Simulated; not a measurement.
# CaO, PBEsol: a self-consistent calculation at fixed positions

Program: an electronic-structure code (development build), plane waves with its own PAW datasets. The cell matches entry 1563196 of the Crystallography Open Database, at 1.031 times its volume per atom.

## Input

Lengths are in Å, energies in eV and positions fractional. Keys for the starting density, mixing and convergence are left out.

```yaml
crystal:
  lattice:
    - [0.0, 2.4332761, 2.4332761]
    - [2.4332761, 0.0, 2.4332761]
    - [2.4332761, 2.4332761, 0.0]
  atoms:
    - { symbol: Ca, position: [0.0, 0.0, 0.0] }
    - { symbol: O, position: [0.5, 0.5, 0.5] }
kpoints:
  mp_grid: { grid: [6, 6, 6], shift: [0.0, 0.0, 0.0] }
magnetization:
  spin_polarized: false
scf:
  occupations: { method: fermi_dirac }
  lower_state_search: "off"
hamiltonian:
  pseudopotentials: { kind: paw }
  xc: pbesol
basis:
  ecutwfc: 420
```

## Result

- Free energy: -2358.0693 eV per cell, -1179.0347 eV per atom (its zero depends on the PAW datasets)
- Energy extrapolated to zero smearing: -2358.0693 eV per cell
- Valence electrons: 16
- k-points at the start of the run: 16
- Spin: not polarised

Electrons near each atom are the smooth valence density's integral over a sphere (radii in Å: Ca 1.40, O 0.95). The spheres may overlap, only waves up to 11 Å⁻¹ are summed, and the values aren't ionic charges.

| Atom | Electrons |
|---|---|
| Ca 1 | 8.61 |
| O 2 | 5.62 |

Long-wave Fourier components of the smooth valence density, as its integral over the cell times exp(-iG·r), in electrons:

| h k l | d, Å | Re | Im |
|---|---|---|---|
| 0 0 1 | 2.810 | 0.99 | 0.00 |
| 0 1 0 | 2.810 | 0.99 | 0.00 |
| 1 0 0 | 2.810 | 0.99 | 0.00 |
| 1 1 1 | 2.810 | 0.99 | 0.00 |
| 0 1 1 | 2.433 | 8.49 | 0.00 |
| 1 0 1 | 2.433 | 8.49 | 0.00 |
| 1 1 0 | 2.433 | 8.49 | 0.00 |
| 0 1 -1 | 1.721 | 5.03 | 0.00 |
| 1 0 -1 | 1.721 | 5.03 | 0.00 |
| 1 1 2 | 1.721 | 5.03 | 0.00 |
| 1 2 1 | 1.721 | 5.03 | 0.00 |
| 1 -1 0 | 1.721 | 5.03 | 0.00 |
| 2 1 1 | 1.721 | 5.03 | 0.00 |
| 0 1 2 | 1.467 | 0.24 | 0.00 |

This state isn't known to be the ground state.
